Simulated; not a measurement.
# Y2Na2S4, a composed functional: a self-consistent calculation at fixed positions

Program: an electronic-structure code (development build), plane waves with its own PAW datasets. The cell is disordered. It was generated, and needn't be a real material.

## Input

Lengths are in Å, energies in eV and positions fractional. Keys for the starting density, mixing and convergence are left out.

```yaml
crystal:
  lattice:
    - [6.449897, -0.91735, 0.904724]
    - [0.593882, 4.894303, -1.078145]
    - [-0.899585, 0.908623, 6.095558]
  atoms:
    - { symbol: "Y", position: [0.055644, 0.113278, 0.901904] }
    - { symbol: "Y", position: [0.65722, 0.385658, 0.198063] }
    - { symbol: Na, position: [0.556804, 0.19173, 0.685558] }
    - { symbol: Na, position: [0.327432, 0.860408, 0.286117] }
    - { symbol: S, position: [0.088992, 0.624803, 0.594805] }
    - { symbol: S, position: [0.406298, 0.694291, 0.806281] }
    - { symbol: S, position: [0.730354, 0.69844, 0.621091] }
    - { symbol: S, position: [0.998597, 0.171898, 0.437299] }
kpoints:
  mp_grid: { grid: [3, 4, 3], shift: [0.5, 0.0, 0.0] }
magnetization:
  spin_polarized: false
scf:
  occupations: { method: fermi_dirac }
  lower_state_search: "off"
hamiltonian:
  pseudopotentials: { kind: paw }
  xc:
    exchange: { pbe: { weight: 1.0, kappa: 1.281, mu: 0.2644 } }
    correlation: { pbe: { weight: 1.0, beta: 0.0649 } }
basis:
  ecutwfc: 420
```

## Result

- Free energy: -14414.4025 eV per cell, -1801.8003 eV per atom (its zero depends on the PAW datasets)
- Energy extrapolated to zero smearing: -14414.3031 eV per cell
- Valence electrons: 64
- k-points at the start of the run: 19
- Spin: not polarised

Electrons near each atom are the smooth valence density's integral over a sphere (radii in Å: Y 1.40, Na 1.40, S 1.32). The spheres may overlap, only waves up to 11 Å⁻¹ are summed, and the values aren't ionic charges.

| Atom | Electrons |
|---|---|
| Y 1 | 8.69 |
| Y 2 | 8.73 |
| Na 3 | 8.34 |
| Na 4 | 8.30 |
| S 5 | 5.26 |
| S 6 | 5.25 |
| S 7 | 5.27 |
| S 8 | 5.23 |

Long-wave Fourier components of the smooth valence density, as its integral over the cell times exp(-iG·r), in electrons:

| h k l | d, Å | Re | Im |
|---|---|---|---|
| 1 0 0 | 6.566 | -3.44 | -0.30 |
| 0 0 1 | 6.203 | -5.68 | 5.29 |
| 0 1 0 | 5.022 | 3.84 | -4.00 |
| 1 0 -1 | 4.582 | 1.28 | -3.16 |
| 1 0 1 | 4.439 | -0.92 | -0.18 |
| 1 -1 0 | 4.093 | -5.74 | -5.79 |
| 0 1 -1 | 4.079 | 0.24 | -5.64 |
| 1 1 0 | 3.893 | 13.1 | -10.6 |
| 0 1 1 | 3.748 | 3.08 | -2.63 |
| 1 -1 1 | 3.498 | 1.64 | 7.29 |
| 1 1 -1 | 3.432 | 17.0 | 1.18 |
| 1 -1 -1 | 3.340 | 10.1 | -3.66 |
| 2 0 0 | 3.283 | 5.80 | -8.22 |
| 1 1 1 | 3.177 | -5.83 | -11.8 |

This state isn't known to be the ground state.
